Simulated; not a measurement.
# Li2GeTeO6, a composed functional: a self-consistent calculation at fixed positions

Program: an electronic-structure code (development build), plane waves with its own PAW datasets. The cell matches entry 7710433 of the Crystallography Open Database, at 1.002 times its volume per atom.

## Input

Lengths are in Å, energies in eV and positions fractional. Keys for the starting density, mixing and convergence are left out.

```yaml
crystal:
  lattice:
    - [2.499438, 4.32915, 0.0]
    - [-2.499438, 4.32915, 0.0]
    - [0.0, -2.8861, 4.78108]
  atoms:
    - { symbol: Li, position: [0.30167, 0.30167, 0.90501] }
    - { symbol: Li, position: [0.03233, 0.03233, 0.09699] }
    - { symbol: Ge, position: [0.50701, 0.50701, 0.52103] }
    - { symbol: Te, position: [0.82695, 0.82695, 0.48085] }
    - { symbol: O, position: [0.873, 0.617, 0.725] }
    - { symbol: O, position: [0.235, 0.873, 0.725] }
    - { symbol: O, position: [0.617, 0.235, 0.725] }
    - { symbol: O, position: [0.103, 0.455, 0.275] }
    - { symbol: O, position: [0.717, 0.103, 0.275] }
    - { symbol: O, position: [0.455, 0.717, 0.275] }
kpoints:
  mp_grid: { grid: [4, 4, 4], shift: [0.0, 0.0, 0.0] }
magnetization:
  spin_polarized: false
scf:
  occupations: { method: tetrahedron }
  lower_state_search: "off"
hamiltonian:
  pseudopotentials: { kind: paw }
  xc: { exchange: r2scan, correlation: pbe }
basis:
  ecutwfc: 500
```

## Result

- Free energy: -15121.3187 eV per cell, -1512.1319 eV per atom (its zero depends on the PAW datasets)
- Valence electrons: 72
- k-points at the start of the run: 14
- Spin: not polarised

Electrons near each atom are the smooth valence density's integral over a sphere (radii in Å: Li 1.40, Ge 1.40, Te 1.40, O 0.95). The spheres may overlap, only waves up to 11 Å⁻¹ are summed, and the values aren't ionic charges.

| Atom | Electrons |
|---|---|
| Li 1 | 3.03 |
| Li 2 | 3.10 |
| Ge 3 | 14.42 |
| Te 4 | 15.36 |
| O 5 | 5.84 |
| O 6 | 5.84 |
| O 7 | 5.84 |
| O 8 | 5.84 |
| O 9 | 5.84 |
| O 10 | 5.84 |

Long-wave Fourier components of the smooth valence density, as its integral over the cell times exp(-iG·r), in electrons:

| h k l | d, Å | Re | Im |
|---|---|---|---|
| 0 0 1 | 4.781 | -24.8 | 0.05 |
| 0 1 0 | 4.144 | -5.88 | 10.5 |
| 1 0 0 | 4.144 | -5.88 | 10.5 |
| 1 1 -1 | 4.144 | -5.88 | -10.5 |
| 0 1 -1 | 3.706 | 6.35 | -10.6 |
| 1 0 -1 | 3.706 | 6.35 | -10.6 |
| 1 1 0 | 3.706 | 6.35 | 10.6 |
| 0 1 1 | 2.761 | 6.56 | -11.1 |
| 1 0 1 | 2.761 | 6.56 | -11.1 |
| 1 1 -2 | 2.761 | 6.56 | 11.1 |
| 1 2 -1 | 2.499 | 8.36 | 0.09 |
| 2 1 -1 | 2.499 | 8.36 | -0.09 |
| 1 -1 0 | 2.499 | 8.36 | 0.09 |
| 0 1 -2 | 2.391 | -3.22 | 3.84 |

This state isn't known to be the ground state.
